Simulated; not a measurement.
# Au4Si4Ce2, PBE: a self-consistent calculation at fixed positions

Program: an electronic-structure code (development build), plane waves with its own PAW datasets. The cell matches entry 1510380 of the Crystallography Open Database, at 0.985 times its volume per atom.

## Input

Lengths are in Å, energies in eV and positions fractional. Keys for the starting density, mixing and convergence are left out.

```yaml
crystal:
  lattice:
    - [0.0, 0.0, 10.15934287]
    - [-4.2784925, 4.2784925, 0.0]
    - [2.13924625, 2.13924625, -5.07967144]
  atoms:
    - { symbol: Au, position: [0.0, 0.75, 0.5] }
    - { symbol: Au, position: [0.5, 0.25, 0.5] }
    - { symbol: Au, position: [0.0, 0.25, 0.5] }
    - { symbol: Au, position: [0.5, 0.75, 0.5] }
    - { symbol: Si, position: [0.3877, 0.0, 0.0] }
    - { symbol: Si, position: [0.8877, 0.5, 0.0] }
    - { symbol: Si, position: [0.1123, 0.5, 0.0] }
    - { symbol: Si, position: [0.6123, 0.0, 0.0] }
    - { symbol: Ce, position: [0.0, 0.0, 0.0], spin: 1.0 }
    - { symbol: Ce, position: [0.5, 0.5, 0.0], spin: -1.0 }
kpoints:
  mp_grid: { grid: [4, 3, 6], shift: [0.5, 0.5, 0.0] }
magnetization:
  spin_polarized: true
scf:
  occupations: { method: fermi_dirac, width: 0.0266 }
hamiltonian:
  pseudopotentials: { kind: paw }
  xc: pbe
basis:
  ecutwfc: 420
```

## Result

- Free energy: -68297.5656 eV per cell, -6829.7566 eV per atom (its zero depends on the PAW datasets)
- Energy extrapolated to zero smearing: -68297.5497 eV per cell
- Valence electrons: 116
- k-points at the start of the run: 24
- Spin: collinear
- Total spin moment of the cell: about 0.0 μB

Electrons near each atom are the smooth valence density's integral over a sphere (radii in Å: Au 1.40, Si 1.40, Ce 1.40). The spheres may overlap, only waves up to 11 Å⁻¹ are summed, and the values aren't ionic charges. The spin moments are the program's own, from other spheres that don't overlap.

| Atom | Electrons | Spin moment, μB |
|---|---|---|
| Au 1 | 18.06 | 0.00 |
| Au 2 | 18.06 | 0.00 |
| Au 3 | 18.06 | 0.00 |
| Au 4 | 18.06 | 0.00 |
| Si 5 | 3.65 | 0.00 |
| Si 6 | 3.65 | 0.00 |
| Si 7 | 3.65 | 0.00 |
| Si 8 | 3.65 | 0.00 |
| Ce 9 | 9.32 | 0.70 |
| Ce 10 | 9.32 | -0.71 |

Long-wave Fourier components of the smooth valence density, as its integral over the cell times exp(-iG·r), in electrons:

| h k l | d, Å | Re | Im |
|---|---|---|---|
| 2 0 -1 | 5.080 | -45.0 | 0.00 |
| 1 1 0 | 3.943 | 7.38 | 0.00 |
| 1 -1 0 | 3.943 | 7.38 | 0.00 |
| 1 1 -1 | 3.943 | 7.38 | 0.00 |
| 1 -1 -1 | 3.943 | 7.38 | 0.00 |
| 0 0 1 | 3.025 | -33.7 | 0.00 |
| 0 2 0 | 3.025 | -33.7 | 0.00 |
| 3 1 -1 | 2.655 | 8.51 | 0.00 |
| 3 -1 -1 | 2.655 | 8.51 | 0.00 |
| 3 1 -2 | 2.655 | 8.51 | 0.00 |
| 3 -1 -2 | 2.655 | 8.51 | 0.00 |
| 2 0 0 | 2.599 | 47.8 | 0.00 |
| 2 0 -2 | 2.599 | 47.8 | 0.00 |
| 2 2 -1 | 2.599 | 47.8 | 0.00 |

This state isn't known to be the ground state. An open f shell has many self-consistent states, and a run often ends in a higher one.
